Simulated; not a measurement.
# Ca2N, PBE: a self-consistent calculation at fixed positions

Program: an electronic-structure code (development build), plane waves with its own PAW datasets. The cell matches entry 2200084 of the Crystallography Open Database, at 1.048 times its volume per atom.

## Input

Lengths are in Å, energies in eV and positions fractional. Keys for the starting density, mixing and convergence are left out.

```yaml
crystal:
  lattice:
    - [1.84181, 3.190108, 0.0]
    - [-1.84181, 3.190108, 0.0]
    - [-1.84181, 1.063366, 6.422546]
  atoms:
    - { symbol: Ca, position: [0.26631, 0.46738, 0.79893] }
    - { symbol: Ca, position: [0.73369, 0.53262, 0.20107] }
    - { symbol: "N", position: [0.0, 1.0, 0.9999] }
kpoints:
  mp_grid: { grid: [6, 6, 3], shift: [0.0, 0.0, 0.5] }
magnetization:
  spin_polarized: false
scf:
  occupations: { method: fermi_dirac }
  lower_state_search: "off"
hamiltonian:
  pseudopotentials: { kind: paw }
  xc: pbe
basis:
  ecutwfc: 420
```

## Result

- Free energy: -4019.9390 eV per cell, -1339.9797 eV per atom (its zero depends on the PAW datasets)
- Energy extrapolated to zero smearing: -4019.9273 eV per cell
- Valence electrons: 25
- k-points at the start of the run: 34
- Spin: not polarised

Electrons near each atom are the smooth valence density's integral over a sphere (radii in Å: Ca 1.40, N 1.02). The spheres may overlap, only waves up to 11 Å⁻¹ are summed, and the values aren't ionic charges.

| Atom | Electrons |
|---|---|
| Ca 1 | 8.52 |
| Ca 2 | 8.52 |
| N 3 | 4.69 |

Long-wave Fourier components of the smooth valence density, as its integral over the cell times exp(-iG·r), in electrons:

| h k l | d, Å | Re | Im |
|---|---|---|---|
| 0 0 1 | 6.423 | 9.99 | 0.00 |
| 0 0 2 | 3.211 | -5.80 | 0.00 |
| 1 0 0 | 3.147 | 2.55 | 0.00 |
| 1 1 0 | 3.147 | 2.55 | 0.00 |
| 0 1 1 | 3.147 | 2.55 | 0.00 |
| 0 1 0 | 3.028 | -7.56 | 0.00 |
| 1 0 -1 | 3.028 | -7.56 | 0.00 |
| 1 1 1 | 3.028 | -7.56 | 0.00 |
| 1 0 1 | 2.660 | 12.5 | 0.00 |
| 1 1 -1 | 2.660 | 12.5 | 0.00 |
| 0 1 2 | 2.660 | 12.5 | 0.00 |
| 0 1 -1 | 2.457 | -1.85 | 0.00 |
| 1 0 -2 | 2.457 | -1.85 | 0.00 |
| 1 1 2 | 2.457 | -1.85 | 0.00 |

This state isn't known to be the ground state.
